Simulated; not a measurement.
# Si18C17, r2SCAN: a self-consistent calculation at fixed positions

Program: an electronic-structure code (development build), plane waves with its own PAW datasets. The cell is a crystal's, with a point defect. It was generated, and needn't be a real material.

## Input

Lengths are in Å, energies in eV and positions fractional. Keys for the starting density, mixing and convergence are left out.

```yaml
crystal:
  lattice:
    - [9.2010187, 0.0, 0.0]
    - [-4.60050935, 7.96831594, 0.0]
    - [0.0, 0.0, 4.95321507]
  atoms:
    - { symbol: Si, position: [0.111111111, 0.888888889, 0.0] }
    - { symbol: Si, position: [0.111111111, 0.222222222, 0.0] }
    - { symbol: Si, position: [0.111111111, 0.555555556, 0.0], spin: 0.25 }
    - { symbol: Si, position: [0.444444444, 0.888888889, 0.0] }
    - { symbol: Si, position: [0.444444444, 0.222222222, 0.0] }
    - { symbol: Si, position: [0.444444444, 0.555555556, 0.0] }
    - { symbol: Si, position: [0.777777778, 0.888888889, 0.0] }
    - { symbol: Si, position: [0.777777778, 0.222222222, 0.0], spin: 0.25 }
    - { symbol: Si, position: [0.777777778, 0.555555556, 0.0], spin: 0.25 }
    - { symbol: Si, position: [0.222222222, 0.777777778, 0.5] }
    - { symbol: Si, position: [0.222222222, 0.111111111, 0.5] }
    - { symbol: Si, position: [0.222222222, 0.444444444, 0.5] }
    - { symbol: Si, position: [0.555555556, 0.777777778, 0.5] }
    - { symbol: Si, position: [0.555555556, 0.111111111, 0.5] }
    - { symbol: Si, position: [0.555555556, 0.444444444, 0.5] }
    - { symbol: Si, position: [0.888888889, 0.777777778, 0.5] }
    - { symbol: Si, position: [0.888888889, 0.111111111, 0.5] }
    - { symbol: Si, position: [0.888888889, 0.444444444, 0.5], spin: 0.25 }
    - { symbol: C, position: [0.111111111, 0.888888889, 0.379] }
    - { symbol: C, position: [0.111111111, 0.222222222, 0.379] }
    - { symbol: C, position: [0.111111111, 0.555555556, 0.379] }
    - { symbol: C, position: [0.444444444, 0.888888889, 0.379] }
    - { symbol: C, position: [0.444444444, 0.222222222, 0.379] }
    - { symbol: C, position: [0.444444444, 0.555555556, 0.379] }
    - { symbol: C, position: [0.777777778, 0.888888889, 0.379] }
    - { symbol: C, position: [0.777777778, 0.222222222, 0.379] }
    - { symbol: C, position: [0.777777778, 0.555555556, 0.379] }
    - { symbol: C, position: [0.222222222, 0.777777778, 0.879] }
    - { symbol: C, position: [0.222222222, 0.111111111, 0.879] }
    - { symbol: C, position: [0.222222222, 0.444444444, 0.879] }
    - { symbol: C, position: [0.555555556, 0.777777778, 0.879] }
    - { symbol: C, position: [0.555555556, 0.111111111, 0.879] }
    - { symbol: C, position: [0.555555556, 0.444444444, 0.879] }
    - { symbol: C, position: [0.888888889, 0.777777778, 0.879] }
    - { symbol: C, position: [0.888888889, 0.111111111, 0.879] }
kpoints:
  mp_grid: { grid: [3, 3, 4], shift: [0.0, 0.0, 0.0] }
magnetization:
  spin_polarized: true
scf:
  occupations: { method: fermi_dirac }
hamiltonian:
  pseudopotentials: { kind: paw }
  xc: r2scan
basis:
  ecutwfc: 500
total_charge: 3
```

## Result

- Free energy: -15818.2216 eV per cell, -451.9492 eV per atom (its zero depends on the PAW datasets)
- Energy extrapolated to zero smearing: -15818.1578 eV per cell
- Valence electrons: 137
- k-points at the start of the run: 10
- Spin: collinear, with every site's spin moment under 0.01 μB

Electrons near each atom are the smooth valence density's integral over a sphere (radii in Å: Si 1.40, C 1.06). The spheres may overlap, only waves up to 11 Å⁻¹ are summed, and the values aren't ionic charges.

| Atom | Electrons |
|---|---|
| Si 1 | 4.54 |
| Si 2 | 4.54 |
| Si 3 | 4.03 |
| Si 4 | 4.52 |
| Si 5 | 4.54 |
| Si 6 | 4.52 |
| Si 7 | 4.52 |
| Si 8 | 4.03 |
| Si 9 | 4.03 |
| Si 10 | 4.54 |
| Si 11 | 4.53 |
| Si 12 | 4.54 |
| Si 13 | 4.54 |
| Si 14 | 4.54 |
| Si 15 | 4.54 |
| Si 16 | 4.54 |
| Si 17 | 4.54 |
| Si 18 | 4.05 |
| C 19 | 4.28 |
| C 20 | 4.28 |
| C 21 | 4.26 |
| C 22 | 4.29 |
| C 23 | 4.28 |
| C 24 | 4.29 |
| C 25 | 4.29 |
| C 26 | 4.26 |
| C 27 | 4.26 |
| C 28 | 4.27 |
| C 29 | 4.29 |
| C 30 | 4.27 |
| C 31 | 4.28 |
| C 32 | 4.27 |
| C 33 | 4.27 |
| C 34 | 4.27 |
| C 35 | 4.27 |

Long-wave Fourier components of the smooth valence density, as its integral over the cell times exp(-iG·r), in electrons:

| h k l | d, Å | Re | Im |
|---|---|---|---|
| 0 1 0 | 7.968 | 3.69 | 1.33 |
| 1 0 0 | 7.968 | -2.99 | -2.54 |
| 1 -1 0 | 7.968 | 3.69 | 1.33 |
| 0 0 1 | 4.953 | -2.64 | -2.46 |
| 1 1 0 | 4.601 | 1.68 | 2.91 |
| 1 -2 0 | 4.601 | -3.36 | 0.00 |
| 2 -1 0 | 4.601 | 1.68 | 2.91 |
| 0 1 1 | 4.207 | 1.44 | 2.88 |
| 0 1 -1 | 4.207 | 2.97 | -1.28 |
| 1 0 1 | 4.207 | -0.38 | -3.21 |
| 1 0 -1 | 4.207 | -3.21 | 0.20 |
| 1 -1 1 | 4.207 | 1.44 | 2.88 |
| 1 -1 -1 | 4.207 | 2.97 | -1.28 |
| 0 2 0 | 3.984 | -2.58 | -1.97 |

This state isn't known to be the ground state.
